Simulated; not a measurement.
# Fe2Ti2O6, PBE +U: a self-consistent calculation at fixed positions

Program: an electronic-structure code (development build), plane waves with its own PAW datasets. The cell matches entry 9000906 of the Crystallography Open Database, at 0.968 times its volume per atom.

## Input

Lengths are in Å, energies in eV and positions fractional. Keys for the starting density, mixing and convergence are left out.

```yaml
crystal:
  lattice:
    - [2.51686462, 1.45310796, 4.64472417]
    - [-2.51686462, 1.45310796, 4.64472417]
    - [0.0, -2.90622581, 4.64472417]
  atoms:
    - { symbol: Fe, position: [0.35537, 0.35537, 0.35537] }
    - { symbol: Fe, position: [0.64463, 0.64463, 0.64463] }
    - { symbol: Ti, position: [0.1464, 0.1464, 0.1464] }
    - { symbol: Ti, position: [0.8536, 0.8536, 0.8536] }
    - { symbol: O, position: [0.56249, 0.95095, 0.22174] }
    - { symbol: O, position: [0.22174, 0.56249, 0.95095] }
    - { symbol: O, position: [0.95095, 0.22174, 0.56249] }
    - { symbol: O, position: [0.43751, 0.04905, 0.77826] }
    - { symbol: O, position: [0.77826, 0.43751, 0.04905] }
    - { symbol: O, position: [0.04905, 0.77826, 0.43751] }
kpoints:
  mp_grid: { grid: [4, 4, 4], shift: [0.5, 0.5, 0.5] }
magnetization:
  spin_polarized: true
scf:
  occupations: { method: fermi_dirac }
hamiltonian:
  pseudopotentials: { kind: paw }
  xc: pbe
  hubbard:
    projectors: all-electron-ortho-atomic
    sites:
      - { species: Fe, l: d, u_eff: 2.23 }
      - { species: Ti, l: d, u_eff: 3.97 }
basis:
  ecutwfc: 420
```

## Result

- Free energy: -17363.5501 eV per cell, -1736.3550 eV per atom (its zero depends on the PAW datasets)
- Energy extrapolated to zero smearing: -17363.5496 eV per cell
- Valence electrons: 92
- k-points at the start of the run: 32 (the crystal's symmetry wasn't imposed)
- Spin: collinear
- Total spin moment of the cell: about 8.0 μB

Electrons near each atom are the smooth valence density's integral over a sphere (radii in Å: Fe 1.40, Ti 1.40, O 0.95). The spheres may overlap, only waves up to 11 Å⁻¹ are summed, and the values aren't ionic charges. The spin moments are the program's own, from other spheres that don't overlap.

| Atom | Electrons | Spin moment, μB |
|---|---|---|
| Fe 1 | 15.54 | 3.35 |
| Fe 2 | 15.54 | 3.34 |
| Ti 3 | 12.18 | 0.08 |
| Ti 4 | 12.18 | 0.08 |
| O 5 | 5.80 | 0.05 |
| O 6 | 5.81 | 0.06 |
| O 7 | 5.80 | 0.05 |
| O 8 | 5.81 | 0.06 |
| O 9 | 5.80 | 0.05 |
| O 10 | 5.80 | 0.06 |

Long-wave Fourier components of the smooth valence density, as its integral over the cell times exp(-iG·r), in electrons:

| h k l | d, Å | Re | Im |
|---|---|---|---|
| 1 1 1 | 4.645 | 4.57 | 0.00 |
| 0 1 0 | 4.160 | -3.26 | 0.03 |
| 1 0 0 | 4.160 | -3.24 | 0.01 |
| 0 0 1 | 4.160 | -3.27 | -0.04 |
| 0 1 1 | 3.696 | -13.6 | 0.02 |
| 1 0 1 | 3.696 | -13.6 | 0.04 |
| 1 1 0 | 3.696 | -13.6 | -0.06 |
| 1 1 2 | 2.721 | -27.9 | -0.07 |
| 1 2 1 | 2.721 | -27.9 | 0.07 |
| 2 1 1 | 2.721 | -27.8 | 0.03 |
| 1 -1 0 | 2.517 | 21.1 | 0.00 |
| 0 1 -1 | 2.517 | 21.3 | -0.01 |
| 1 0 -1 | 2.517 | 21.2 | -0.01 |
| 1 2 2 | 2.348 | 0.85 | 0.02 |

This state isn't known to be the ground state.
